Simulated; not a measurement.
# K2Yb2Si2S8, r2SCAN: a self-consistent calculation at fixed positions

Program: an electronic-structure code (development build), plane waves with its own PAW datasets. The cell matches entry 8102900 of the Crystallography Open Database, at 0.988 times its volume per atom.

## Input

Lengths are in Å, energies in eV and positions fractional. Keys for the starting density, mixing and convergence are left out.

```yaml
crystal:
  lattice:
    - [6.291484, 0.0, 0.0]
    - [0.0, 6.531549, 0.0]
    - [-2.650771, 0.0, 8.115805]
  atoms:
    - { symbol: K, position: [0.2699, 0.1877, 0.0642] }
    - { symbol: K, position: [0.7301, 0.6877, 0.9358] }
    - { symbol: Yb, position: [0.23071, 0.16631, 0.54946] }
    - { symbol: Yb, position: [0.76929, 0.66631, 0.45054] }
    - { symbol: Si, position: [0.2179, 0.7034, 0.326] }
    - { symbol: Si, position: [0.7821, 0.2034, 0.674] }
    - { symbol: S, position: [0.0175, 0.4392, 0.2998] }
    - { symbol: S, position: [0.9825, 0.9392, 0.7002] }
    - { symbol: S, position: [0.9751, 0.9384, 0.2815] }
    - { symbol: S, position: [0.0249, 0.4384, 0.7185] }
    - { symbol: S, position: [0.5833, 0.2025, 0.8298] }
    - { symbol: S, position: [0.4167, 0.7025, 0.1702] }
    - { symbol: S, position: [0.4254, 0.7592, 0.569] }
    - { symbol: S, position: [0.5746, 0.2592, 0.431] }
kpoints:
  mp_grid: { grid: [3, 3, 3], shift: [0.0, 0.0, 0.0] }
magnetization:
  spin_polarized: false
scf:
  occupations: { method: gaussian, width: 0.1224 }
  lower_state_search: standard
hamiltonian:
  pseudopotentials: { kind: paw }
  xc: r2scan
basis:
  ecutwfc: 500
```

## Result

- Free energy: -39241.6624 eV per cell, -2802.9759 eV per atom (its zero depends on the PAW datasets)
- Energy extrapolated to zero smearing: -39241.5901 eV per cell
- Valence electrons: 122
- k-points at the start of the run: 10
- Spin: not polarised

Electrons near each atom are the smooth valence density's integral over a sphere (radii in Å: K 1.40, Yb 1.40, Si 1.40, S 1.32). The spheres may overlap, only waves up to 11 Å⁻¹ are summed, and the values aren't ionic charges.

| Atom | Electrons |
|---|---|
| K 1 | 7.82 |
| K 2 | 7.82 |
| Yb 3 | 21.97 |
| Yb 4 | 21.97 |
| Si 5 | 4.27 |
| Si 6 | 4.27 |
| S 7 | 5.50 |
| S 8 | 5.50 |
| S 9 | 5.49 |
| S 10 | 5.49 |
| S 11 | 5.47 |
| S 12 | 5.47 |
| S 13 | 5.50 |
| S 14 | 5.50 |

Long-wave Fourier components of the smooth valence density, as its integral over the cell times exp(-iG·r), in electrons:

| h k l | d, Å | Re | Im |
|---|---|---|---|
| 0 0 1 | 8.116 | -40.9 | 0.00 |
| 1 0 0 | 5.981 | 6.54 | 0.00 |
| 1 0 -1 | 5.740 | -8.42 | 0.00 |
| 0 1 1 | 5.088 | 13.9 | 7.76 |
| 0 1 -1 | 5.088 | -13.9 | -7.76 |
| 1 1 0 | 4.411 | -34.6 | -20.2 |
| 1 -1 0 | 4.411 | 34.6 | -20.2 |
| 1 1 -1 | 4.312 | 18.0 | 14.6 |
| 1 -1 -1 | 4.312 | -18.0 | 14.6 |
| 1 0 1 | 4.228 | -5.45 | 0.00 |
| 0 0 2 | 4.058 | 24.6 | 0.00 |
| 1 0 -2 | 3.981 | 21.7 | 0.00 |
| 1 1 1 | 3.549 | 17.1 | 12.1 |
| 1 -1 1 | 3.549 | -17.1 | 12.1 |

This state isn't known to be the ground state.
